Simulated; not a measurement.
# CrSe2Li, PBE with spin-orbit coupling: a self-consistent calculation at fixed positions

Program: an electronic-structure code (development build), plane waves with its own PAW datasets. The cell is a known structure type with other elements put in, then strained and with its atoms displaced. It was generated, and needn't be a real material.

## Input

Lengths are in Å, energies in eV and positions fractional. Keys for the starting density, mixing and convergence are left out.

```yaml
crystal:
  lattice:
    - [1.845106, 3.339811, 0.068561]
    - [-1.844055, 3.339204, 0.04085]
    - [0.04827, 0.110034, 6.297844]
  atoms:
    - { symbol: Cr, position: [0.999173, 0.989431, 0.972065], spin: 3, spin_axis: [0.3543, -0.03689, -0.9344] }
    - { symbol: Se, position: [0.351519, 0.301959, 0.205835] }
    - { symbol: Se, position: [0.515245, 0.757567, 0.79966] }
    - { symbol: Li, position: [0.035736, 0.995351, 0.438845] }
kpoints:
  mp_grid: { grid: [6, 6, 3], shift: [0.0, 0.5, 0.0] }
magnetization:
  noncollinear: true
  spin_orbit: true
scf:
  occupations: { method: fermi_dirac, width: 0.011 }
hamiltonian:
  pseudopotentials: { kind: paw_fr }
  xc: pbe
basis:
  ecutwfc: 420
```

## Result

- Free energy: -14522.2760 eV per cell, -3630.5690 eV per atom (its zero depends on the PAW datasets)
- Energy extrapolated to zero smearing: -14522.2760 eV per cell
- Valence electrons: 49
- k-points at the start of the run: 108
- Spin: spinor wavefunctions
- Total spin moment of the cell: about (1.8, -2.2, -1.0) μB

Electrons near each atom are the smooth valence density's integral over a sphere (radii in Å: Cr 1.40, Se 1.40, Li 1.40). The spheres may overlap, only waves up to 11 Å⁻¹ are summed, and the values aren't ionic charges. The spin moments are the program's own, under a smooth weight round each atom that overlaps its neighbours', so an atom can show some of a neighbour's spin and they needn't add up to the total.

| Atom | Electrons | Spin moment (x, y, z), μB |
|---|---|---|
| Cr 1 | 13.79 | 1.56, -1.87, -0.89 |
| Se 2 | 15.14 | 0.00, 0.00, 0.00 |
| Se 3 | 15.55 | 0.05, -0.06, -0.03 |
| Li 4 | 2.64 | 0.01, -0.01, 0.00 |

Long-wave Fourier components of the smooth valence density, as its integral over the cell times exp(-iG·r), in electrons:

| h k l | d, Å | Re | Im |
|---|---|---|---|
| 0 0 1 | 6.295 | 18.4 | 1.05 |
| 1 1 0 | 3.338 | 3.57 | -1.63 |
| 0 1 0 | 3.229 | 8.57 | 1.31 |
| 1 0 0 | 3.229 | -6.52 | -8.56 |
| 0 0 2 | 3.147 | -8.35 | 5.31 |
| 1 1 1 | 2.991 | 24.0 | 5.58 |
| 1 1 -1 | 2.909 | -13.0 | -5.25 |
| 1 0 1 | 2.908 | -6.91 | -4.71 |
| 0 1 1 | 2.877 | -13.3 | 5.75 |
| 0 1 -1 | 2.869 | 26.3 | -3.59 |
| 1 0 -1 | 2.839 | 11.5 | 1.41 |
| 1 1 2 | 2.330 | 22.9 | 6.97 |
| 1 0 2 | 2.288 | 15.9 | 6.45 |
| 0 1 2 | 2.257 | 0.49 | 5.90 |

This state isn't known to be the ground state.
